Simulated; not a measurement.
# Bi4La2, PBE0: a self-consistent calculation at fixed positions

Program: an electronic-structure code (development build), plane waves with its own PAW datasets. The cell is a known structure type with other elements put in, at an estimated volume. It was generated, and needn't be a real material.

## Input

Lengths are in Å, energies in eV and positions fractional. Keys for the starting density, mixing and convergence are left out.

```yaml
crystal:
  lattice:
    - [4.551796, 0.0, 0.0]
    - [0.0, 4.551796, 0.0]
    - [0.0, 0.0, 9.122025]
  atoms:
    - { symbol: Bi, position: [0.0, 0.0, 0.0] }
    - { symbol: Bi, position: [0.5, 0.5, 0.0] }
    - { symbol: Bi, position: [0.5, 0.0, 0.643] }
    - { symbol: Bi, position: [0.0, 0.5, 0.357] }
    - { symbol: La, position: [0.5, 0.0, 0.28] }
    - { symbol: La, position: [0.0, 0.5, 0.72] }
kpoints:
  mp_grid: { grid: [3, 3, 1], shift: [0, 0, 0] }
magnetization:
  spin_polarized: false
scf:
  occupations: { method: gaussian, width: 0.0856 }
hamiltonian:
  pseudopotentials: { kind: paw }
  xc: pbe0
basis:
  ecutwfc: 420
```

## Result

The hybrid ran on the mesh above. Its free energy and density were then corrected to a 4×4×2 mesh, by adding the change that a PBE run showed between the two meshes.

- Free energy: -62099.9786 eV per cell, -10349.9964 eV per atom (its zero depends on the PAW datasets)
- Valence electrons: 82
- k-points at the start of the run: 3
- Spin: not polarised

Electrons near each atom are the smooth valence density's integral over a sphere (radii in Å: Bi 1.40, La 1.40). The spheres may overlap, only waves up to 11 Å⁻¹ are summed, and the values aren't ionic charges.

| Atom | Electrons |
|---|---|
| Bi 1 | 12.87 |
| Bi 2 | 12.87 |
| Bi 3 | 12.94 |
| Bi 4 | 12.94 |
| La 5 | 8.18 |
| La 6 | 8.18 |

Long-wave Fourier components of the smooth valence density, as the integral over the cell of the density times exp(-iG·r), in electrons:

| h k l | d, Å | Re | Im |
|---|---|---|---|
| 0 0 1 | 9.122 | 6.74 | 0.00 |
| 0 0 2 | 4.561 | 4.55 | 0.00 |
| 0 1 1 | 4.073 | 0.00 | 4.46 |
| 0 1 -1 | 4.073 | 0.00 | -4.46 |
| 1 0 1 | 4.073 | 0.00 | -4.46 |
| 1 0 -1 | 4.073 | 0.00 | 4.46 |
| 0 1 2 | 3.222 | 0.00 | -13.4 |
| 0 1 -2 | 3.222 | 0.00 | 13.4 |
| 1 0 2 | 3.222 | 0.00 | 13.4 |
| 1 0 -2 | 3.222 | 0.00 | -13.4 |
| 1 1 0 | 3.219 | -8.69 | 0.00 |
| 1 -1 0 | 3.219 | -8.69 | 0.00 |
| 0 0 3 | 3.041 | 34.6 | 0.00 |
| 1 1 1 | 3.035 | 27.3 | 0.00 |

This state isn't known to be the ground state.
